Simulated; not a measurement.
# TaSi2Ni2, a composed functional: a self-consistent calculation at fixed positions

Program: an electronic-structure code (development build), plane waves with its own PAW datasets. The cell is a known structure type with other elements put in, then strained and with its atoms displaced. It was generated, and needn't be a real material.

## Input

Lengths are in Å, energies in eV and positions fractional. Keys for the starting density, mixing and convergence are left out.

```yaml
crystal:
  lattice:
    - [-0.010487, 3.695883, -0.003531]
    - [3.757256, -0.010487, -0.084298]
    - [1.982185, 1.847254, -5.112321]
  atoms:
    - { symbol: Ta, position: [0.002788, 0.004574, 0.005169] }
    - { symbol: Si, position: [0.355674, 0.370401, 0.265945] }
    - { symbol: Si, position: [0.625278, 0.624458, 0.770182] }
    - { symbol: Ni, position: [0.740903, 0.272539, 0.507956], spin: 2.0 }
    - { symbol: Ni, position: [0.24594, 0.754807, 0.499819], spin: -2.0 }
kpoints:
  mp_grid: { grid: [5, 5, 4], shift: [0, 0, 0] }
magnetization:
  spin_polarized: true
scf:
  occupations: { method: gaussian, width: 0.0475 }
hamiltonian:
  pseudopotentials: { kind: paw }
  xc:
    exchange: hjs_pbesol
    correlation: pbesol
    exx: { coeff: 0.278, omega: 0.279 }
basis:
  ecutwfc: 420
```

## Result

- Free energy: -22726.6084 eV per cell, -4545.3217 eV per atom (its zero depends on the PAW datasets)
- Energy extrapolated to zero smearing: -22726.6076 eV per cell
- Valence electrons: 57
- k-points at the start of the run: 51
- Spin: collinear, with every site's spin moment under 0.01 μB

Electrons near each atom are the smooth valence density's integral over a sphere (radii in Å: Ta 1.40, Si 1.40, Ni 1.38). The spheres may overlap, only waves up to 11 Å⁻¹ are summed, and the values aren't ionic charges.

| Atom | Electrons |
|---|---|
| Ta 1 | 10.85 |
| Si 2 | 3.93 |
| Si 3 | 3.74 |
| Ni 4 | 18.25 |
| Ni 5 | 18.25 |

Long-wave Fourier components of the smooth valence density, as its integral over the cell times exp(-iG·r), in electrons:

| h k l | d, Å | Re | Im |
|---|---|---|---|
| 0 0 1 | 5.065 | -22.5 | 0.46 |
| 0 1 1 | 3.572 | 7.79 | -0.51 |
| 1 0 1 | 3.474 | 4.93 | -0.26 |
| 0 1 0 | 3.471 | 3.78 | -0.12 |
| 1 0 0 | 3.470 | 5.07 | -0.28 |
| 1 -1 0 | 2.641 | -18.6 | -3.15 |
| 1 1 1 | 2.626 | -18.8 | 1.29 |
| 0 1 2 | 2.567 | 3.37 | -0.30 |
| 0 0 2 | 2.532 | 29.0 | -1.25 |
| 1 0 2 | 2.495 | 6.50 | -0.54 |
| 1 0 -1 | 2.490 | 6.74 | 0.28 |
| 0 1 -1 | 2.458 | 6.23 | 0.07 |
| 1 -1 -1 | 2.371 | 28.1 | 3.79 |
| 1 1 2 | 2.363 | 28.2 | -2.73 |

This state isn't known to be the ground state.
